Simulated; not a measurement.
# Mn2Ru4K4, PBE0: a self-consistent calculation at fixed positions

Program: an electronic-structure code (development build), plane waves with its own PAW datasets. The cell is a known structure type with other elements put in, at an estimated volume. It was generated, and needn't be a real material.

## Input

Lengths are in Å, energies in eV and positions fractional. Keys for the starting density, mixing and convergence are left out.

```yaml
crystal:
  lattice:
    - [0.0, 0.0, 5.919254]
    - [6.640601, 0.0, 0.0]
    - [3.3203, 6.052411, -2.959627]
  atoms:
    - { symbol: Mn, position: [0.25, 0.0, 0.0] }
    - { symbol: Mn, position: [0.75, 0.0, 0.0] }
    - { symbol: Ru, position: [0.8965, 0.2988, 0.793] }
    - { symbol: Ru, position: [0.1035, 0.7012, 0.207] }
    - { symbol: Ru, position: [0.6035, 0.0918, 0.207] }
    - { symbol: Ru, position: [0.3965, 0.9082, 0.793] }
    - { symbol: K, position: [0.1478, 0.1972, 0.2956] }
    - { symbol: K, position: [0.8522, 0.8028, 0.7044] }
    - { symbol: K, position: [0.3522, 0.4928, 0.7044] }
    - { symbol: K, position: [0.6478, 0.5072, 0.2956] }
kpoints:
  mp_grid: { grid: [2, 2, 2], shift: [0, 0, 0] }
magnetization:
  spin_polarized: false
scf:
  occupations: { method: gaussian, width: 0.0138 }
hamiltonian:
  pseudopotentials: { kind: paw }
  xc: pbe0
basis:
  ecutwfc: 420
```

## Result

The hybrid ran on the mesh above. Its free energy and density were then corrected to a 4×3×3 mesh, by adding the change that a PBE run showed between the two meshes.

- Free energy: -37452.7054 eV per cell, -3745.2705 eV per atom (its zero depends on the PAW datasets)
- Valence electrons: 130
- k-points at the start of the run: 5
- Spin: not polarised

Electrons near each atom are the smooth valence density's integral over a sphere (radii in Å: Mn 1.40, Ru 1.40, K 1.40). The spheres may overlap, only waves up to 11 Å⁻¹ are summed, and the values aren't ionic charges.

| Atom | Electrons |
|---|---|
| Mn 1 | 14.95 |
| Mn 2 | 14.95 |
| Ru 3 | 15.13 |
| Ru 4 | 15.13 |
| Ru 5 | 15.13 |
| Ru 6 | 15.13 |
| K 7 | 7.94 |
| K 8 | 7.94 |
| K 9 | 7.94 |
| K 10 | 7.94 |

Long-wave Fourier components of the smooth valence density, as its integral over the cell times exp(-iG·r), in electrons:

| h k l | d, Å | Re | Im |
|---|---|---|---|
| 0 0 1 | 6.052 | 33.9 | 0.00 |
| 0 1 1 | 5.822 | 32.0 | 0.00 |
| 0 1 0 | 5.822 | 32.0 | 0.00 |
| 1 1 1 | 3.569 | 21.8 | 0.00 |
| 1 -1 -2 | 3.569 | 21.8 | 0.00 |
| 1 1 -1 | 3.569 | -21.8 | 0.00 |
| 1 -1 0 | 3.569 | -21.8 | 0.00 |
| 0 1 -1 | 3.448 | 28.2 | 0.00 |
| 0 1 2 | 3.448 | 28.2 | 0.00 |
| 0 2 1 | 3.320 | -18.4 | 0.00 |
| 0 0 2 | 3.026 | -29.3 | 0.00 |
| 2 0 -1 | 2.960 | 37.9 | 0.00 |
| 0 2 2 | 2.911 | 14.0 | 0.00 |
| 0 2 0 | 2.911 | 14.0 | 0.00 |

This state isn't known to be the ground state.
